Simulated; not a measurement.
# GdInAu2, PBE0: a self-consistent calculation at fixed positions

Program: an electronic-structure code (development build), plane waves with its own PAW datasets. The cell is a known structure type with other elements put in, at an estimated volume. It was generated, and needn't be a real material.

## Input

Lengths are in Å, energies in eV and positions fractional. Keys for the starting density, mixing and convergence are left out.

```yaml
crystal:
  lattice:
    - [0.0, 3.46213976, 3.46213976]
    - [3.46213976, 0.0, 3.46213976]
    - [3.46213976, 3.46213976, 0.0]
  atoms:
    - { symbol: Gd, position: [0.5, 0.5, 0.5], spin: 7.0 }
    - { symbol: In, position: [0.0, 0.0, 0.0] }
    - { symbol: Au, position: [0.25, 0.25, 0.25] }
    - { symbol: Au, position: [0.75, 0.75, 0.75] }
kpoints:
  mp_grid: { grid: [3, 3, 3], shift: [0, 0, 0] }
magnetization:
  spin_polarized: true
scf:
  occupations: { method: fermi_dirac }
hamiltonian:
  pseudopotentials: { kind: paw }
  xc: pbe0
basis:
  ecutwfc: 420
```

## Result

The hybrid ran on the mesh above. Its free energy and density were then corrected to a 5×5×5 mesh, by adding the change that a PBE run showed between the two meshes.

- Free energy: -41235.9024 eV per cell, -10308.9756 eV per atom (its zero depends on the PAW datasets)
- Valence electrons: 69
- k-points at the start of the run: 4
- Spin: collinear
- Total spin moment of the cell: about 7.1 μB

Electrons near each atom are the smooth valence density's integral over a sphere (radii in Å: Gd 1.40, In 1.40, Au 1.40). The spheres may overlap, only waves up to 11 Å⁻¹ are summed, and the values aren't ionic charges. The spin moments are the program's own, from other spheres that don't overlap.

| Atom | Electrons | Spin moment, μB |
|---|---|---|
| Gd 1 | 15.71 | 7.13 |
| In 2 | 11.46 | 0.02 |
| Au 3 | 17.93 | 0.03 |
| Au 4 | 17.93 | 0.03 |

Long-wave Fourier components of the smooth valence density, as its integral over the cell times exp(-iG·r), in electrons:

| h k l | d, Å | Re | Im |
|---|---|---|---|
| 0 0 1 | 3.998 | -3.42 | 0.00 |
| 0 1 0 | 3.998 | -3.42 | 0.00 |
| 1 0 0 | 3.998 | -3.42 | 0.00 |
| 1 1 1 | 3.998 | -3.42 | 0.00 |
| 0 1 1 | 3.462 | -6.25 | 0.00 |
| 1 0 1 | 3.462 | -6.25 | 0.00 |
| 1 1 0 | 3.462 | -6.25 | 0.00 |
| 0 1 -1 | 2.448 | 33.5 | 0.00 |
| 1 0 -1 | 2.448 | 33.5 | 0.00 |
| 1 1 2 | 2.448 | 33.5 | 0.00 |
| 1 2 1 | 2.448 | 33.5 | 0.00 |
| 1 -1 0 | 2.448 | 33.5 | 0.00 |
| 2 1 1 | 2.448 | 33.5 | 0.00 |
| 0 1 2 | 2.088 | -1.87 | 0.00 |

This state isn't known to be the ground state.
